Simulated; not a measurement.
# CuPr, PBE: a self-consistent calculation at fixed positions

Program: an electronic-structure code (development build), plane waves with its own PAW datasets. The cell is a known structure type with other elements put in, then strained and with its atoms displaced. It was generated, and needn't be a real material.

## Input

Lengths are in Å, energies in eV and positions fractional. Keys for the starting density, mixing and convergence are left out.

```yaml
crystal:
  lattice:
    - [3.488575, 0.027081, 0.121103]
    - [0.027081, 3.568521, -0.025881]
    - [0.121103, -0.025881, 3.513737]
  atoms:
    - { symbol: Cu, position: [0.989564, 0.008451, 0.003257] }
    - { symbol: Pr, position: [0.484043, 0.515877, 0.498984] }
kpoints:
  mp_grid: { grid: [5, 5, 5], shift: [0.5, 0.5, 0.5] }
magnetization:
  spin_polarized: false
scf:
  occupations: { method: fermi_dirac }
  lower_state_search: "off"
hamiltonian:
  pseudopotentials: { kind: paw }
  xc: pbe
basis:
  ecutwfc: 420
```

## Result

- Free energy: -13559.4471 eV per cell, -6779.7235 eV per atom (its zero depends on the PAW datasets)
- Energy extrapolated to zero smearing: -13559.2418 eV per cell
- Valence electrons: 32
- k-points at the start of the run: 63
- Spin: not polarised

Electrons near each atom are the smooth valence density's integral over a sphere (radii in Å: Cu 1.40, Pr 1.40). The spheres may overlap, only waves up to 11 Å⁻¹ are summed, and the values aren't ionic charges.

| Atom | Electrons |
|---|---|
| Cu 1 | 18.49 |
| Pr 2 | 10.50 |

Long-wave Fourier components of the smooth valence density, as its integral over the cell times exp(-iG·r), in electrons:

| h k l | d, Å | Re | Im |
|---|---|---|---|
| 0 1 0 | 3.568 | 8.73 | -0.14 |
| 0 0 1 | 3.507 | 8.76 | -0.36 |
| 1 0 0 | 3.482 | 8.78 | 0.34 |
| 1 0 1 | 2.561 | 17.7 | 1.06 |
| 0 1 -1 | 2.521 | 17.4 | -0.88 |
| 1 1 0 | 2.512 | 17.4 | 0.17 |
| 0 1 1 | 2.482 | 17.2 | -1.34 |
| 1 -1 0 | 2.472 | 17.0 | 2.35 |
| 1 0 -1 | 2.390 | 16.6 | 1.46 |
| 1 1 1 | 2.081 | 8.83 | -0.11 |
| 1 -1 1 | 2.080 | 8.83 | 0.56 |
| 1 1 -1 | 2.006 | 8.77 | 0.39 |
| 1 -1 -1 | 1.966 | 8.68 | 1.08 |
| 0 2 0 | 1.784 | 11.8 | -1.40 |

This state isn't known to be the ground state.
